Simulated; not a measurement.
# NaBr, Hartree-Fock: a self-consistent calculation at fixed positions

Program: an electronic-structure code (development build), plane waves with its own PAW datasets. The cell is a known structure type with other elements put in, at an estimated volume. It was generated, and needn't be a real material.

## Input

Lengths are in Å, energies in eV and positions fractional. Keys for the starting density, mixing and convergence are left out.

```yaml
crystal:
  lattice:
    - [2.908581, 0.0, 0.0]
    - [0.0, 2.908581, 0.0]
    - [0.0, 0.0, 2.908581]
  atoms:
    - { symbol: Na, position: [0.0, 0.0, 0.0] }
    - { symbol: Br, position: [0.5, 0.5, 0.5] }
kpoints:
  mp_grid: { grid: [4, 4, 4], shift: [0, 0, 0] }
magnetization:
  spin_polarized: false
scf:
  occupations: { method: gaussian, width: 0.1029 }
hamiltonian:
  pseudopotentials: { kind: paw }
  xc: hf
basis:
  ecutwfc: 420
```

## Result

The hybrid ran on the mesh above. Its free energy and density were then corrected to a 6×6×6 mesh, by adding the change that a PBE run showed between the two meshes.

- Free energy: -4219.7079 eV per cell, -2109.8540 eV per atom (its zero depends on the PAW datasets)
- Valence electrons: 16
- k-points at the start of the run: 10
- Spin: not polarised

Electrons near each atom are the smooth valence density's integral over a sphere (radii in Å: Na 1.40, Br 1.40). The spheres may overlap, only waves up to 11 Å⁻¹ are summed, and the values aren't ionic charges.

| Atom | Electrons |
|---|---|
| Na 1 | 9.09 |
| Br 2 | 6.74 |

Long-wave Fourier components of the smooth valence density, as the integral over the cell of the density times exp(-iG·r), in electrons:

| h k l | d, Å | Re | Im |
|---|---|---|---|
| 0 0 1 | 2.909 | 3.71 | 0.00 |
| 0 1 0 | 2.909 | 3.71 | 0.00 |
| 1 0 0 | 2.909 | 3.71 | 0.00 |
| 0 1 1 | 2.057 | 6.41 | 0.00 |
| 0 1 -1 | 2.057 | 6.41 | 0.00 |
| 1 0 1 | 2.057 | 6.41 | 0.00 |
| 1 0 -1 | 2.057 | 6.41 | 0.00 |
| 1 1 0 | 2.057 | 6.41 | 0.00 |
| 1 -1 0 | 2.057 | 6.41 | 0.00 |
| 1 1 1 | 1.679 | 4.51 | 0.00 |
| 1 1 -1 | 1.679 | 4.51 | 0.00 |
| 1 -1 1 | 1.679 | 4.51 | 0.00 |
| 1 -1 -1 | 1.679 | 4.51 | 0.00 |
| 0 0 2 | 1.454 | 3.57 | 0.00 |

This state isn't known to be the ground state.
